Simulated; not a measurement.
# V2Cl2O2, PBEsol: a self-consistent calculation at fixed positions

Program: an electronic-structure code (development build), plane waves with its own PAW datasets. The cell is strained, with displaced atoms. It was generated, and needn't be a real material.

## Input

Lengths are in Å, energies in eV and positions fractional. Keys for the starting density, mixing and convergence are left out.

```yaml
crystal:
  lattice:
    - [3.811872, -0.024446, -0.030785]
    - [-0.021342, 3.365765, -0.004025]
    - [-0.064421, -0.009648, 7.887096]
  atoms:
    - { symbol: V, position: [0.012468, 0.510047, 0.13018] }
    - { symbol: V, position: [0.488775, 0.031909, 0.889609] }
    - { symbol: Cl, position: [0.025454, 0.05487, 0.356942] }
    - { symbol: Cl, position: [0.523306, 0.570331, 0.671608] }
    - { symbol: O, position: [0.968179, 0.006519, 0.975851] }
    - { symbol: O, position: [0.533653, 0.489725, 0.055567] }
kpoints:
  mp_grid: { grid: [5, 5, 3], shift: [0.5, 0.0, 0.0] }
magnetization:
  spin_polarized: false
scf:
  occupations: { method: fermi_dirac }
  lower_state_search: "off"
hamiltonian:
  pseudopotentials: { kind: paw }
  xc: pbesol
basis:
  ecutwfc: 420
```

## Result

- Free energy: -9017.9911 eV per cell, -1502.9985 eV per atom (its zero depends on the PAW datasets)
- Energy extrapolated to zero smearing: -9017.8218 eV per cell
- Valence electrons: 52
- k-points at the start of the run: 38
- Spin: not polarised

Electrons near each atom are the smooth valence density's integral over a sphere (radii in Å: V 1.40, Cl 1.28, O 0.95). The spheres may overlap, only waves up to 11 Å⁻¹ are summed, and the values aren't ionic charges.

| Atom | Electrons |
|---|---|
| V 1 | 12.48 |
| V 2 | 12.42 |
| Cl 3 | 6.19 |
| Cl 4 | 6.21 |
| O 5 | 5.69 |
| O 6 | 5.69 |

Long-wave Fourier components of the smooth valence density, as its integral over the cell times exp(-iG·r), in electrons:

| h k l | d, Å | Re | Im |
|---|---|---|---|
| 0 0 1 | 7.886 | 21.5 | -1.56 |
| 0 0 2 | 3.943 | 6.18 | -1.20 |
| 1 0 0 | 3.811 | -0.02 | 0.60 |
| 1 0 -1 | 3.454 | -0.19 | 17.8 |
| 1 0 1 | 3.410 | -2.08 | -15.6 |
| 0 1 0 | 3.366 | 0.01 | -1.36 |
| 0 1 -1 | 3.098 | 1.25 | -9.36 |
| 0 1 1 | 3.093 | -0.76 | 6.64 |
| 1 0 -2 | 2.763 | -1.21 | 7.36 |
| 1 0 2 | 2.718 | 0.90 | -4.85 |
| 0 0 3 | 2.629 | 1.66 | -1.45 |
| 0 1 -2 | 2.563 | -0.30 | -23.6 |
| 0 1 2 | 2.557 | 6.85 | 21.3 |
| 1 -1 0 | 2.539 | -1.63 | -0.70 |

This state isn't known to be the ground state.
